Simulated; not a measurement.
# Ba2Sb4, r2SCAN: a self-consistent calculation at fixed positions

Program: an electronic-structure code (development build), plane waves with its own PAW datasets. The cell is a slab in vacuum. It was generated, and needn't be a real material.

## Input

Lengths are in Å, energies in eV and positions fractional. Keys for the starting density, mixing and convergence are left out.

```yaml
crystal:
  lattice:
    - [4.418165, 0.0, 0.0]
    - [-0.077467, 9.424893, 0.0]
    - [0.0, 0.0, 14.480359]
  atoms:
    - { symbol: Ba, position: [0.241702, 0.237978, 0.183997] }
    - { symbol: Ba, position: [0.710554, 0.635484, 0.20942] }
    - { symbol: Sb, position: [0.214325, 0.935809, 0.304351] }
    - { symbol: Sb, position: [0.801858, 0.950624, 0.108302] }
    - { symbol: Sb, position: [0.214782, 0.577422, 0.050734] }
    - { symbol: Sb, position: [0.664391, 0.395597, 0.036573] }
kpoints:
  mp_grid: { grid: [4, 2, 1], shift: [0.5, 0.5, 0.0] }
magnetization:
  spin_polarized: false
scf:
  occupations: { method: fermi_dirac, width: 0.0196 }
  lower_state_search: "off"
hamiltonian:
  pseudopotentials: { kind: paw }
  xc: r2scan
basis:
  ecutwfc: 500
```

## Result

- Free energy: -37925.6976 eV per cell, -6320.9496 eV per atom (its zero depends on the PAW datasets)
- Energy extrapolated to zero smearing: -37925.6929 eV per cell
- Valence electrons: 80
- k-points at the start of the run: 4
- Spin: not polarised

Electrons near each atom are the smooth valence density's integral over a sphere (radii in Å: Ba 1.40, Sb 1.40). The spheres may overlap, only waves up to 11 Å⁻¹ are summed, and the values aren't ionic charges.

| Atom | Electrons |
|---|---|
| Ba 1 | 7.39 |
| Ba 2 | 7.42 |
| Sb 3 | 12.93 |
| Sb 4 | 12.93 |
| Sb 5 | 13.18 |
| Sb 6 | 13.19 |

Long-wave Fourier components of the smooth valence density, as the integral over the cell of the density times exp(-iG·r), in electrons:

| h k l | d, Å | Re | Im |
|---|---|---|---|
| 0 0 1 | 14.480 | 40.9 | -48.5 |
| 0 1 0 | 9.425 | -2.12 | 5.82 |
| 0 1 1 | 7.899 | -11.1 | -11.8 |
| 0 1 -1 | 7.899 | -23.9 | 6.98 |
| 0 0 2 | 7.240 | 2.91 | -28.6 |
| 0 1 2 | 5.742 | -23.0 | 3.59 |
| 0 1 -2 | 5.742 | -19.1 | -14.0 |
| 0 0 3 | 4.827 | 10.1 | -15.2 |
| 0 2 0 | 4.712 | 20.4 | 9.87 |
| 0 2 1 | 4.481 | 16.2 | -7.60 |
| 0 2 -1 | 4.481 | 6.05 | 12.6 |
| 1 0 0 | 4.418 | 1.76 | -1.85 |
| 0 1 3 | 4.296 | -6.82 | 9.71 |
| 0 1 -3 | 4.296 | -5.51 | -4.85 |

This state isn't known to be the ground state.
